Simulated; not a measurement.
# Mn2Pt6, a composed functional: a self-consistent calculation at fixed positions

Program: an electronic-structure code (development build), plane waves with its own PAW datasets. The cell matches entry 1539005 of the Crystallography Open Database, at 1.030 times its volume per atom.

## Input

Lengths are in Å, energies in eV and positions fractional. Keys for the starting density, mixing and convergence are left out.

```yaml
crystal:
  lattice:
    - [3.934942, 3.934942, 0.0]
    - [0.0, 3.934942, 3.934942]
    - [3.934942, 0.0, 3.934942]
  atoms:
    - { symbol: Mn, position: [0.0, 0.0, 0.0], spin: 4.5 }
    - { symbol: Mn, position: [0.5, 0.5, 0.5], spin: 4.5 }
    - { symbol: Pt, position: [0.0, 0.5, 0.0] }
    - { symbol: Pt, position: [0.5, 0.0, 0.5] }
    - { symbol: Pt, position: [0.0, 0.0, 0.5] }
    - { symbol: Pt, position: [0.5, 0.5, 0.0] }
    - { symbol: Pt, position: [0.0, 0.5, 0.5] }
    - { symbol: Pt, position: [0.5, 0.0, 0.0] }
kpoints:
  mp_grid: { grid: [4, 4, 4], shift: [0.0, 0.0, 0.0] }
magnetization:
  spin_polarized: true
scf:
  occupations: { method: cold, width: 0.1864 }
hamiltonian:
  pseudopotentials: { kind: paw }
  xc: { exchange: { rpw86: 0.88, rpbe: 0.12 }, correlation: lyp }
basis:
  ecutwfc: 420
```

## Result

- Free energy: -83319.5047 eV per cell, -10414.9381 eV per atom (its zero depends on the PAW datasets)
- Energy extrapolated to zero smearing: -83319.5193 eV per cell
- Valence electrons: 138
- k-points at the start of the run: 8
- Spin: collinear
- Total spin moment of the cell: about 8.9 μB

Electrons near each atom are the smooth valence density's integral over a sphere (radii in Å: Mn 1.40, Pt 1.40). The spheres may overlap, only waves up to 11 Å⁻¹ are summed, and the values aren't ionic charges. The spin moments are the program's own, from other spheres that don't overlap.

| Atom | Electrons | Spin moment, μB |
|---|---|---|
| Mn 1 | 14.35 | 3.76 |
| Mn 2 | 14.35 | 3.76 |
| Pt 3 | 17.08 | 0.22 |
| Pt 4 | 17.08 | 0.22 |
| Pt 5 | 17.08 | 0.22 |
| Pt 6 | 17.08 | 0.22 |
| Pt 7 | 17.08 | 0.22 |
| Pt 8 | 17.08 | 0.22 |

Long-wave Fourier components of the smooth valence density, as its integral over the cell times exp(-iG·r), in electrons:

| h k l | d, Å | Re | Im |
|---|---|---|---|
| 0 1 1 | 3.935 | -2.70 | 0.00 |
| 1 0 1 | 3.935 | -2.70 | 0.00 |
| 1 1 0 | 3.935 | -2.70 | 0.00 |
| 0 1 -1 | 2.782 | -0.37 | 0.00 |
| 1 0 -1 | 2.782 | -0.37 | 0.00 |
| 1 1 2 | 2.782 | -0.37 | 0.00 |
| 1 2 1 | 2.782 | -0.37 | 0.00 |
| 1 -1 0 | 2.782 | -0.37 | 0.00 |
| 2 1 1 | 2.782 | -0.37 | 0.00 |
| 0 0 2 | 2.272 | 63.8 | 0.00 |
| 0 2 0 | 2.272 | 63.8 | 0.00 |
| 2 0 0 | 2.272 | 63.8 | 0.00 |
| 2 2 2 | 2.272 | 63.8 | 0.00 |
| 0 2 2 | 1.968 | 51.9 | 0.00 |

This state isn't known to be the ground state.
